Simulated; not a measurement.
# TeCdBr3, PBE: a self-consistent calculation at fixed positions

Program: an electronic-structure code (development build), plane waves with its own PAW datasets. The cell is a known structure type with other elements put in, at an estimated volume. It was generated, and needn't be a real material.

## Input

Lengths are in Å, energies in eV and positions fractional. Keys for the starting density, mixing and convergence are left out.

```yaml
crystal:
  lattice:
    - [5.2169, 0.0, 0.0]
    - [0.0, 5.2169, 0.0]
    - [0.0, 0.0, 5.2169]
  atoms:
    - { symbol: Te, position: [0.0, 0.0, 0.0] }
    - { symbol: Cd, position: [0.5, 0.5, 0.5] }
    - { symbol: Br, position: [0.0, 0.5, 0.5] }
    - { symbol: Br, position: [0.5, 0.0, 0.5] }
    - { symbol: Br, position: [0.5, 0.5, 0.0] }
kpoints:
  mp_grid: { grid: [4, 4, 4], shift: [0.5, 0.5, 0.5] }
magnetization:
  spin_polarized: false
scf:
  occupations: { method: fermi_dirac }
  lower_state_search: "off"
hamiltonian:
  pseudopotentials: { kind: paw }
  xc: pbe
basis:
  ecutwfc: 420
```

## Result

- Free energy: -23584.0204 eV per cell, -4716.8041 eV per atom (its zero depends on the PAW datasets)
- Energy extrapolated to zero smearing: -23583.9223 eV per cell
- Valence electrons: 57
- k-points at the start of the run: 4
- Spin: not polarised

Electrons near each atom are the smooth valence density's integral over a sphere (radii in Å: Te 1.40, Cd 1.40, Br 1.40). The spheres may overlap, only waves up to 11 Å⁻¹ are summed, and the values aren't ionic charges.

| Atom | Electrons |
|---|---|
| Te 1 | 13.72 |
| Cd 2 | 18.82 |
| Br 3 | 6.09 |
| Br 4 | 6.09 |
| Br 5 | 6.09 |

Long-wave Fourier components of the smooth valence density, as its integral over the cell times exp(-iG·r), in electrons:

| h k l | d, Å | Re | Im |
|---|---|---|---|
| 0 0 1 | 5.217 | -9.35 | 0.00 |
| 0 1 0 | 5.217 | -9.35 | 0.00 |
| 1 0 0 | 5.217 | -9.35 | 0.00 |
| 0 1 1 | 3.689 | 22.0 | 0.00 |
| 0 1 -1 | 3.689 | 22.0 | 0.00 |
| 1 0 1 | 3.689 | 22.0 | 0.00 |
| 1 0 -1 | 3.689 | 22.0 | 0.00 |
| 1 1 0 | 3.689 | 22.0 | 0.00 |
| 1 -1 0 | 3.689 | 22.0 | 0.00 |
| 1 1 1 | 3.012 | 4.44 | 0.00 |
| 1 1 -1 | 3.012 | 4.44 | 0.00 |
| 1 -1 1 | 3.012 | 4.44 | 0.00 |
| 1 -1 -1 | 3.012 | 4.44 | 0.00 |
| 0 0 2 | 2.608 | 26.6 | 0.00 |

This state isn't known to be the ground state.
